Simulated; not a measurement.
# Pd4As4Se4, PBE: a self-consistent calculation at fixed positions

Program: an electronic-structure code (development build), plane waves with its own PAW datasets. The cell is strained, with displaced atoms. It was generated, and needn't be a real material.

## Input

Lengths are in Å, energies in eV and positions fractional. Keys for the starting density, mixing and convergence are left out.

```yaml
crystal:
  lattice:
    - [6.198559, -0.030882, -0.008972]
    - [-0.030882, 6.329232, 0.081358]
    - [-0.008972, 0.081358, 6.23249]
  atoms:
    - { symbol: Pd, position: [0.999384, 0.956201, 0.986927] }
    - { symbol: Pd, position: [0.499986, 0.038693, 0.531677] }
    - { symbol: Pd, position: [0.562654, 0.491024, 0.00677] }
    - { symbol: Pd, position: [0.041425, 0.471089, 0.531039] }
    - { symbol: As, position: [0.599577, 0.585607, 0.605398] }
    - { symbol: As, position: [0.875954, 0.370257, 0.146971] }
    - { symbol: As, position: [0.106324, 0.910489, 0.409615] }
    - { symbol: As, position: [0.376685, 0.112845, 0.917949] }
    - { symbol: Se, position: [0.398098, 0.401798, 0.352722] }
    - { symbol: Se, position: [0.131183, 0.616528, 0.906529] }
    - { symbol: Se, position: [0.902235, 0.138671, 0.584894] }
    - { symbol: Se, position: [0.651501, 0.863715, 0.126786] }
kpoints:
  mp_grid: { grid: [3, 3, 3], shift: [0.0, 0.0, 0.5] }
magnetization:
  spin_polarized: false
scf:
  occupations: { method: fermi_dirac }
  lower_state_search: "off"
hamiltonian:
  pseudopotentials: { kind: paw }
  xc: pbe
basis:
  ecutwfc: 420
```

## Result

- Free energy: -69193.2073 eV per cell, -5766.1006 eV per atom (its zero depends on the PAW datasets)
- Energy extrapolated to zero smearing: -69193.1051 eV per cell
- Valence electrons: 196
- k-points at the start of the run: 14
- Spin: not polarised

Electrons near each atom are the smooth valence density's integral over a sphere (radii in Å: Pd 1.40, As 1.40, Se 1.40). The spheres may overlap, only waves up to 11 Å⁻¹ are summed, and the values aren't ionic charges.

| Atom | Electrons |
|---|---|
| Pd 1 | 17.40 |
| Pd 2 | 17.20 |
| Pd 3 | 17.52 |
| Pd 4 | 17.40 |
| As 5 | 13.90 |
| As 6 | 14.00 |
| As 7 | 14.00 |
| As 8 | 13.84 |
| Se 9 | 15.19 |
| Se 10 | 15.03 |
| Se 11 | 15.33 |
| Se 12 | 15.02 |

Long-wave Fourier components of the smooth valence density, as its integral over the cell times exp(-iG·r), in electrons:

| h k l | d, Å | Re | Im |
|---|---|---|---|
| 0 1 0 | 6.327 | -3.70 | -6.60 |
| 0 0 1 | 6.231 | -0.58 | -2.56 |
| 1 0 0 | 6.198 | 1.95 | 2.54 |
| 0 1 1 | 4.498 | -2.14 | 16.3 |
| 1 -1 0 | 4.450 | 6.99 | -4.42 |
| 1 1 0 | 4.406 | 7.54 | 1.92 |
| 1 0 -1 | 4.400 | -8.21 | 2.03 |
| 1 0 1 | 4.388 | 4.54 | 8.87 |
| 0 1 -1 | 4.383 | 0.61 | 11.6 |
| 1 -1 -1 | 3.656 | 11.1 | -3.97 |
| 1 1 1 | 3.625 | 8.23 | 1.33 |
| 1 -1 1 | 3.587 | 15.3 | -21.6 |
| 1 1 -1 | 3.571 | 6.77 | 5.50 |
| 0 2 0 | 3.164 | 56.0 | 6.16 |

This state isn't known to be the ground state.
